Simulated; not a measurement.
# H2Cu2Zr2, r2SCAN: a self-consistent calculation at fixed positions

Program: an electronic-structure code (development build), plane waves with its own PAW datasets. The cell is a known structure type with other elements put in, at an estimated volume. It was generated, and needn't be a real material.

## Input

Lengths are in Å, energies in eV and positions fractional. Keys for the starting density, mixing and convergence are left out.

```yaml
crystal:
  lattice:
    - [3.48894, 0.0, 0.0]
    - [1.74447, -5.343249, 0.0]
    - [0.0, 0.0, -4.210146]
  atoms:
    - { symbol: H, position: [0.2152, 0.5696, 0.75] }
    - { symbol: H, position: [0.7848, 0.4304, 0.25] }
    - { symbol: Cu, position: [0.571, 0.858, 0.75] }
    - { symbol: Cu, position: [0.429, 0.142, 0.25] }
    - { symbol: Zr, position: [0.86, 0.28, 0.75] }
    - { symbol: Zr, position: [0.14, 0.72, 0.25] }
kpoints:
  mp_grid: { grid: [5, 4, 4], shift: [0.5, 0.5, 0.0] }
magnetization:
  spin_polarized: false
scf:
  occupations: { method: methfessel_paxton, width: 0.0584 }
  lower_state_search: "off"
hamiltonian:
  pseudopotentials: { kind: paw }
  xc: r2scan
basis:
  ecutwfc: 500
```

## Result

- Free energy: -21685.9334 eV per cell, -3614.3222 eV per atom (its zero depends on the PAW datasets)
- Energy extrapolated to zero smearing: -21685.9330 eV per cell
- Valence electrons: 64
- k-points at the start of the run: 30
- Spin: not polarised

Electrons near each atom are the smooth valence density's integral over a sphere (radii in Å: H 0.66, Cu 1.40, Zr 1.40). The spheres may overlap, only waves up to 11 Å⁻¹ are summed, and the values aren't ionic charges.

| Atom | Electrons |
|---|---|
| H 1 | 0.64 |
| H 2 | 0.64 |
| Cu 3 | 18.70 |
| Cu 4 | 18.70 |
| Zr 5 | 9.84 |
| Zr 6 | 9.84 |

Long-wave Fourier components of the smooth valence density, as its integral over the cell times exp(-iG·r), in electrons:

| h k l | d, Å | Re | Im |
|---|---|---|---|
| 0 1 0 | 5.343 | 16.8 | 0.00 |
| 1 0 0 | 3.317 | -18.8 | 0.00 |
| 1 1 0 | 3.317 | -18.8 | 0.00 |
| 0 1 1 | 3.307 | -11.4 | 0.00 |
| 0 1 -1 | 3.307 | 11.4 | 0.00 |
| 0 2 0 | 2.672 | -14.3 | 0.00 |
| 1 0 1 | 2.605 | -18.0 | 0.00 |
| 1 0 -1 | 2.605 | 18.0 | 0.00 |
| 1 1 1 | 2.605 | 18.0 | 0.00 |
| 1 1 -1 | 2.605 | -18.0 | 0.00 |
| 1 2 0 | 2.493 | -14.7 | 0.00 |
| 1 -1 0 | 2.493 | -14.7 | 0.00 |
| 0 2 1 | 2.256 | -26.3 | 0.00 |
| 0 2 -1 | 2.256 | 26.3 | 0.00 |

This state isn't known to be the ground state.
